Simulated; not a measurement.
# CsTl4As3, PBE: a self-consistent calculation at fixed positions

Program: an electronic-structure code (development build), plane waves with its own PAW datasets. The cell is a known structure type with other elements put in, then strained and with its atoms displaced. It was generated, and needn't be a real material.

## Input

Lengths are in Å, energies in eV and positions fractional. Keys for the starting density, mixing and convergence are left out.

```yaml
crystal:
  lattice:
    - [4.762017, -0.011398, -0.035795]
    - [-0.011398, 4.488695, -0.030853]
    - [-0.090548, -0.078046, 12.086604]
  atoms:
    - { symbol: Cs, position: [0.003209, 0.936304, 0.50518] }
    - { symbol: Tl, position: [0.966759, 0.494334, 0.151638] }
    - { symbol: Tl, position: [0.473904, 0.971409, 0.137002] }
    - { symbol: Tl, position: [0.984107, 0.567833, 0.862861] }
    - { symbol: Tl, position: [0.509563, 0.030429, 0.840724] }
    - { symbol: As, position: [0.439696, 0.477745, 0.277376] }
    - { symbol: As, position: [0.494162, 0.4941, 0.72971] }
    - { symbol: As, position: [0.03507, 0.948359, 0.015815] }
kpoints:
  mp_grid: { grid: [4, 4, 2], shift: [0.5, 0.5, 0.0] }
magnetization:
  spin_polarized: false
scf:
  occupations: { method: fermi_dirac }
  lower_state_search: "off"
hamiltonian:
  pseudopotentials: { kind: paw }
  xc: pbe
basis:
  ecutwfc: 420
```

## Result

- Free energy: -66013.3656 eV per cell, -8251.6707 eV per atom (its zero depends on the PAW datasets)
- Energy extrapolated to zero smearing: -66013.2891 eV per cell
- Valence electrons: 106
- k-points at the start of the run: 16
- Spin: not polarised

Electrons near each atom are the smooth valence density's integral over a sphere (radii in Å: Cs 1.40, Tl 1.40, As 1.40). The spheres may overlap, only waves up to 11 Å⁻¹ are summed, and the values aren't ionic charges.

| Atom | Electrons |
|---|---|
| Cs 1 | 6.67 |
| Tl 2 | 11.41 |
| Tl 3 | 11.42 |
| Tl 4 | 11.41 |
| Tl 5 | 11.43 |
| As 6 | 13.95 |
| As 7 | 14.06 |
| As 8 | 14.20 |

Long-wave Fourier components of the smooth valence density, as its integral over the cell times exp(-iG·r), in electrons:

| h k l | d, Å | Re | Im |
|---|---|---|---|
| 0 0 1 | 12.085 | 32.0 | -0.75 |
| 0 0 2 | 6.042 | -17.5 | -2.30 |
| 1 0 0 | 4.762 | -6.75 | -5.96 |
| 0 1 0 | 4.488 | -7.64 | 7.25 |
| 1 0 -1 | 4.453 | 15.7 | 2.56 |
| 1 0 1 | 4.407 | 5.59 | -3.84 |
| 0 1 -1 | 4.226 | 11.8 | 3.97 |
| 0 1 1 | 4.189 | 9.14 | 5.28 |
| 0 0 3 | 4.028 | -15.4 | -4.94 |
| 1 0 -2 | 3.768 | 37.3 | 3.28 |
| 1 0 2 | 3.713 | 36.7 | -0.95 |
| 0 1 -2 | 3.626 | 34.5 | 10.6 |
| 0 1 2 | 3.580 | 35.1 | 3.42 |
| 1 -1 0 | 3.274 | 4.21 | -10.3 |

This state isn't known to be the ground state.
